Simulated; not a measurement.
# Br4S4, r2SCAN: a self-consistent calculation at fixed positions

Program: an electronic-structure code (development build), plane waves with its own PAW datasets. The cell is strained, with displaced atoms. It was generated, and needn't be a real material.

## Input

Lengths are in Å, energies in eV and positions fractional. Keys for the starting density, mixing and convergence are left out.

```yaml
crystal:
  lattice:
    - [-13.708461, 0.066437, 0.002328]
    - [0.016263, -3.414735, 2.645652]
    - [-0.017168, 3.41528, 2.646357]
  atoms:
    - { symbol: Br, position: [0.847705, 0.938774, 0.073547] }
    - { symbol: Br, position: [0.175468, 0.022335, 0.962912] }
    - { symbol: Br, position: [0.663343, 0.416453, 0.52264] }
    - { symbol: Br, position: [0.353394, 0.537165, 0.464741] }
    - { symbol: S, position: [0.955394, 0.224813, 0.414308] }
    - { symbol: S, position: [0.049546, 0.376891, 0.188337] }
    - { symbol: S, position: [0.549244, 0.719539, 0.929908] }
    - { symbol: S, position: [0.453294, 0.896515, 0.703853] }
kpoints:
  mp_grid: { grid: [2, 4, 4], shift: [0.0, 0.5, 0.5] }
magnetization:
  spin_polarized: false
scf:
  occupations: { method: fermi_dirac }
  lower_state_search: "off"
hamiltonian:
  pseudopotentials: { kind: paw }
  xc: r2scan
basis:
  ecutwfc: 500
```

## Result

- Free energy: -14794.6472 eV per cell, -1849.3309 eV per atom (its zero depends on the PAW datasets)
- Energy extrapolated to zero smearing: -14794.6471 eV per cell
- Valence electrons: 52
- k-points at the start of the run: 16
- Spin: not polarised

Electrons near each atom are the smooth valence density's integral over a sphere (radii in Å: Br 1.40, S 1.32). The spheres may overlap, only waves up to 11 Å⁻¹ are summed, and the values aren't ionic charges.

| Atom | Electrons |
|---|---|
| Br 1 | 6.08 |
| Br 2 | 6.01 |
| Br 3 | 5.96 |
| Br 4 | 6.16 |
| S 5 | 5.67 |
| S 6 | 5.61 |
| S 7 | 5.39 |
| S 8 | 5.62 |

Long-wave Fourier components of the smooth valence density, as its integral over the cell times exp(-iG·r), in electrons:

| h k l | d, Å | Re | Im |
|---|---|---|---|
| 1 0 0 | 13.708 | -0.63 | -0.17 |
| 2 0 0 | 6.854 | 6.80 | 0.73 |
| 3 0 0 | 4.569 | -0.04 | 0.49 |
| 0 0 1 | 4.184 | 0.08 | -1.45 |
| 0 1 0 | 4.183 | 0.52 | -0.56 |
| 1 0 1 | 4.008 | 5.96 | -11.0 |
| 1 -1 0 | 4.007 | 3.86 | 9.58 |
| 1 0 -1 | 3.994 | 3.60 | 9.17 |
| 1 1 0 | 3.994 | 4.94 | -10.6 |
| 2 0 1 | 3.581 | 1.46 | -4.30 |
| 2 -1 0 | 3.579 | 2.36 | 2.78 |
| 2 1 0 | 3.561 | -3.75 | 2.97 |
| 2 0 -1 | 3.561 | -1.99 | -4.02 |
| 4 0 0 | 3.427 | -4.16 | 2.06 |

This state isn't known to be the ground state.
